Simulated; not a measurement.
# Pb2Se2, a composed functional: a self-consistent calculation at fixed positions

Program: an electronic-structure code (development build), plane waves with its own PAW datasets. The cell is a known structure type with other elements put in, at an estimated volume. It was generated, and needn't be a real material.

## Input

Lengths are in Å, energies in eV and positions fractional. Keys for the starting density, mixing and convergence are left out.

```yaml
crystal:
  lattice:
    - [2.231075, 3.864334, 0.0]
    - [-2.231075, 3.864334, 0.0]
    - [0.0, 0.0, 6.229072]
  atoms:
    - { symbol: Pb, position: [0.3333, 0.3334, 0.25] }
    - { symbol: Pb, position: [0.6666, 0.6667, 0.75] }
    - { symbol: Se, position: [0.0, 0.0, 0.0] }
    - { symbol: Se, position: [0.0, 0.0, 0.5] }
kpoints:
  mp_grid: { grid: [5, 5, 3], shift: [0.0, 0.0, 0.0] }
magnetization:
  spin_polarized: false
scf:
  occupations: { method: fermi_dirac, width: 0.1033 }
  lower_state_search: "off"
hamiltonian:
  pseudopotentials: { kind: paw }
  xc: { exchange: pbe, correlation: pbe }
basis:
  ecutwfc: 420
```

## Result

- Free energy: -34751.6821 eV per cell, -8687.9205 eV per atom (its zero depends on the PAW datasets)
- Energy extrapolated to zero smearing: -34751.6487 eV per cell
- Valence electrons: 60
- k-points at the start of the run: 18
- Spin: not polarised

Electrons near each atom are the smooth valence density's integral over a sphere (radii in Å: Pb 1.40, Se 1.40). The spheres may overlap, only waves up to 11 Å⁻¹ are summed, and the values aren't ionic charges.

| Atom | Electrons |
|---|---|
| Pb 1 | 11.96 |
| Pb 2 | 11.96 |
| Se 3 | 15.05 |
| Se 4 | 15.05 |

Long-wave Fourier components of the smooth valence density, as its integral over the cell times exp(-iG·r), in electrons:

| h k l | d, Å | Re | Im |
|---|---|---|---|
| 0 1 0 | 3.864 | 15.8 | 0.00 |
| 1 0 0 | 3.864 | 15.8 | 0.00 |
| 1 1 0 | 3.864 | 15.8 | 0.00 |
| 0 1 1 | 3.284 | -14.1 | 0.00 |
| 0 1 -1 | 3.284 | 14.1 | 0.00 |
| 1 0 1 | 3.284 | -14.1 | 0.00 |
| 1 0 -1 | 3.284 | 14.1 | 0.00 |
| 1 1 1 | 3.284 | 14.1 | 0.00 |
| 1 1 -1 | 3.284 | -14.1 | 0.00 |
| 0 0 2 | 3.115 | 6.88 | 0.00 |
| 0 1 2 | 2.425 | 24.3 | 0.00 |
| 0 1 -2 | 2.425 | 24.3 | 0.00 |
| 1 0 2 | 2.425 | 24.3 | 0.00 |
| 1 0 -2 | 2.425 | 24.3 | 0.00 |

This state isn't known to be the ground state.
